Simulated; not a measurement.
# Lu6P2, r2SCAN: a self-consistent calculation at fixed positions

Program: an electronic-structure code (development build), plane waves with its own PAW datasets. The cell is a known structure type with other elements put in, at an estimated volume. It was generated, and needn't be a real material.

## Input

Lengths are in Å, energies in eV and positions fractional. Keys for the starting density, mixing and convergence are left out.

```yaml
crystal:
  lattice:
    - [5.828427, 0.0, 0.0]
    - [0.0, 5.828427, 0.0]
    - [0.0, 0.0, 5.828427]
  atoms:
    - { symbol: Lu, position: [0.25, 0.0, 0.5] }
    - { symbol: Lu, position: [0.5, 0.75, 0.0] }
    - { symbol: Lu, position: [0.75, 0.0, 0.5] }
    - { symbol: Lu, position: [0.5, 0.25, 0.0] }
    - { symbol: Lu, position: [0.0, 0.5, 0.75] }
    - { symbol: Lu, position: [0.0, 0.5, 0.25] }
    - { symbol: P, position: [0.0, 0.0, 0.0] }
    - { symbol: P, position: [0.5, 0.5, 0.5] }
kpoints:
  mp_grid: { grid: [3, 3, 3], shift: [0.5, 0.5, 0.5] }
magnetization:
  spin_polarized: false
scf:
  occupations: { method: fermi_dirac }
  lower_state_search: "off"
hamiltonian:
  pseudopotentials: { kind: paw }
  xc: r2scan
basis:
  ecutwfc: 500
```

## Result

- Free energy: -89983.0072 eV per cell, -11247.8759 eV per atom (its zero depends on the PAW datasets)
- Energy extrapolated to zero smearing: -89982.9147 eV per cell
- Valence electrons: 160
- k-points at the start of the run: 4
- Spin: not polarised

Electrons near each atom are the smooth valence density's integral over a sphere (radii in Å: Lu 1.40, P 1.39). The spheres may overlap, only waves up to 11 Å⁻¹ are summed, and the values aren't ionic charges.

| Atom | Electrons |
|---|---|
| Lu 1 | 22.92 |
| Lu 2 | 22.92 |
| Lu 3 | 22.92 |
| Lu 4 | 22.92 |
| Lu 5 | 22.92 |
| Lu 6 | 22.92 |
| P 7 | 4.29 |
| P 8 | 4.29 |

Long-wave Fourier components of the smooth valence density, as its integral over the cell times exp(-iG·r), in electrons:

| h k l | d, Å | Re | Im |
|---|---|---|---|
| 0 1 1 | 4.121 | -34.2 | 0.00 |
| 0 1 -1 | 4.121 | -34.2 | 0.00 |
| 1 0 1 | 4.121 | -34.2 | 0.00 |
| 1 0 -1 | 4.121 | -34.2 | 0.00 |
| 1 1 0 | 4.121 | -34.2 | 0.00 |
| 1 -1 0 | 4.121 | -34.2 | 0.00 |
| 0 0 2 | 2.914 | 37.7 | 0.00 |
| 0 2 0 | 2.914 | 37.7 | 0.00 |
| 2 0 0 | 2.914 | 37.7 | 0.00 |
| 0 1 2 | 2.607 | 62.4 | 0.00 |
| 0 1 -2 | 2.607 | 62.4 | 0.00 |
| 0 2 1 | 2.607 | -62.4 | 0.00 |
| 0 2 -1 | 2.607 | -62.4 | 0.00 |
| 1 0 2 | 2.607 | -62.4 | 0.00 |

This state isn't known to be the ground state.
